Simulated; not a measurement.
# FeS6Rb2K, r2SCAN: a self-consistent calculation at fixed positions

Program: an electronic-structure code (development build), plane waves with its own PAW datasets. The cell is a known structure type with other elements put in, at an estimated volume. It was generated, and needn't be a real material.

## Input

Lengths are in Å, energies in eV and positions fractional. Keys for the starting density, mixing and convergence are left out.

```yaml
crystal:
  lattice:
    - [0.0, 4.898731, 4.898731]
    - [4.898731, 0.0, 4.898731]
    - [4.898731, 4.898731, 0.0]
  atoms:
    - { symbol: Fe, position: [0.0, 0.0, 0.0] }
    - { symbol: S, position: [0.7843, 0.2157, 0.2157] }
    - { symbol: S, position: [0.2157, 0.7843, 0.2157] }
    - { symbol: S, position: [0.2157, 0.7843, 0.7843] }
    - { symbol: S, position: [0.7843, 0.2157, 0.7843] }
    - { symbol: S, position: [0.2157, 0.2157, 0.7843] }
    - { symbol: S, position: [0.7843, 0.7843, 0.2157] }
    - { symbol: Rb, position: [0.25, 0.25, 0.25] }
    - { symbol: Rb, position: [0.75, 0.75, 0.75] }
    - { symbol: K, position: [0.5, 0.5, 0.5] }
kpoints:
  mp_grid: { grid: [3, 3, 3], shift: [0.0, 0.0, 0.0] }
magnetization:
  spin_polarized: false
scf:
  occupations: { method: fermi_dirac }
  lower_state_search: "off"
hamiltonian:
  pseudopotentials: { kind: paw }
  xc: r2scan
basis:
  ecutwfc: 500
```

## Result

- Free energy: -18020.8593 eV per cell, -1802.0859 eV per atom (its zero depends on the PAW datasets)
- Energy extrapolated to zero smearing: -18020.5556 eV per cell
- Valence electrons: 79
- k-points at the start of the run: 4
- Spin: not polarised

Electrons near each atom are the smooth valence density's integral over a sphere (radii in Å: Fe 1.40, S 1.32, Rb 1.40, K 1.40). The spheres may overlap, only waves up to 11 Å⁻¹ are summed, and the values aren't ionic charges.

| Atom | Electrons |
|---|---|
| Fe 1 | 17.27 |
| S 2 | 5.26 |
| S 3 | 5.26 |
| S 4 | 5.26 |
| S 5 | 5.26 |
| S 6 | 5.26 |
| S 7 | 5.26 |
| Rb 8 | 7.47 |
| Rb 9 | 7.47 |
| K 10 | 8.03 |

Long-wave Fourier components of the smooth valence density, as its integral over the cell times exp(-iG·r), in electrons:

| h k l | d, Å | Re | Im |
|---|---|---|---|
| 0 0 1 | 5.657 | 13.1 | 0.00 |
| 0 1 0 | 5.657 | 13.1 | 0.00 |
| 1 0 0 | 5.657 | 13.1 | 0.00 |
| 1 1 1 | 5.657 | 13.1 | 0.00 |
| 0 1 1 | 4.899 | 17.5 | 0.00 |
| 1 0 1 | 4.899 | 17.5 | 0.00 |
| 1 1 0 | 4.899 | 17.5 | 0.00 |
| 0 1 -1 | 3.464 | 22.4 | 0.00 |
| 1 0 -1 | 3.464 | 22.4 | 0.00 |
| 1 1 2 | 3.464 | 22.4 | 0.00 |
| 1 2 1 | 3.464 | 22.4 | 0.00 |
| 1 -1 0 | 3.464 | 22.4 | 0.00 |
| 2 1 1 | 3.464 | 22.4 | 0.00 |
| 0 1 2 | 2.954 | 5.47 | 0.00 |

This state isn't known to be the ground state.
